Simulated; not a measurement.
# Pt4As8, r2SCAN: a self-consistent calculation at fixed positions

Program: an electronic-structure code (development build), plane waves with its own PAW datasets. The cell is a slab in vacuum. It was generated, and needn't be a real material.

## Input

Lengths are in Å, energies in eV and positions fractional. Keys for the starting density, mixing and convergence are left out.

```yaml
crystal:
  lattice:
    - [5.69097, 0.0, 0.0]
    - [0.067865, 8.316159, 0.0]
    - [0.0, 0.0, 20.0579676]
  atoms:
    - { symbol: Pt, position: [0.99282, 0.06158, 0.42377175] }
    - { symbol: Pt, position: [0.991869, 0.553495, 0.42508661] }
    - { symbol: Pt, position: [0.487842, 0.301409, 0.52327773] }
    - { symbol: Pt, position: [0.486883, 0.815304, 0.52204119] }
    - { symbol: As, position: [0.377781, 0.441485, 0.42466564] }
    - { symbol: As, position: [0.621494, 0.054027, 0.47485541] }
    - { symbol: As, position: [0.120608, 0.806431, 0.48116312] }
    - { symbol: As, position: [0.867329, 0.431872, 0.52520333] }
    - { symbol: As, position: [0.608518, 0.671499, 0.42936328] }
    - { symbol: As, position: [0.375318, 0.568292, 0.57622825] }
    - { symbol: As, position: [0.862696, 0.805406, 0.57321598] }
    - { symbol: As, position: [0.112976, 0.202396, 0.53015551] }
kpoints:
  mp_grid: { grid: [3, 2, 1], shift: [0.0, 0.0, 0.0] }
magnetization:
  spin_polarized: false
scf:
  occupations: { method: fermi_dirac }
  lower_state_search: "off"
hamiltonian:
  pseudopotentials: { kind: paw }
  xc: r2scan
efield:
  axis: 3
  dipole_correction: true
basis:
  ecutwfc: 500
```

## Result

- Free energy: -89059.2366 eV per cell, -7421.6031 eV per atom (its zero depends on the PAW datasets)
- Energy extrapolated to zero smearing: -89059.1192 eV per cell
- Valence electrons: 192
- k-points at the start of the run: 4
- Spin: not polarised

Electrons near each atom are the smooth valence density's integral over a sphere (radii in Å: Pt 1.40, As 1.40). The spheres may overlap, only waves up to 11 Å⁻¹ are summed, and the values aren't ionic charges.

| Atom | Electrons |
|---|---|
| Pt 1 | 16.98 |
| Pt 2 | 17.24 |
| Pt 3 | 17.40 |
| Pt 4 | 17.62 |
| As 5 | 14.34 |
| As 6 | 14.38 |
| As 7 | 14.51 |
| As 8 | 14.29 |
| As 9 | 14.41 |
| As 10 | 13.95 |
| As 11 | 14.06 |
| As 12 | 14.28 |

Long-wave Fourier components of the smooth valence density, as its integral over the cell times exp(-iG·r), in electrons:

| h k l | d, Å | Re | Im |
|---|---|---|---|
| 0 0 1 | 20.058 | -178 | -9.85 |
| 0 0 2 | 10.029 | 142 | 15.9 |
| 0 1 0 | 8.316 | -17.3 | 14.3 |
| 0 1 1 | 7.682 | 12.7 | -10.5 |
| 0 1 -1 | 7.682 | 15.7 | -13.3 |
| 0 0 3 | 6.686 | -92.1 | -15.8 |
| 0 1 2 | 6.402 | -4.47 | 3.66 |
| 0 1 -2 | 6.402 | -7.70 | 7.31 |
| 1 0 0 | 5.691 | -1.50 | 0.16 |
| 1 0 1 | 5.475 | 3.33 | -6.62 |
| 1 0 -1 | 5.475 | 1.85 | 6.22 |
| 0 1 3 | 5.211 | -4.22 | 3.69 |
| 0 1 -3 | 5.211 | -4.93 | 2.16 |
| 0 0 4 | 5.014 | 42.1 | 9.64 |

This state isn't known to be the ground state.
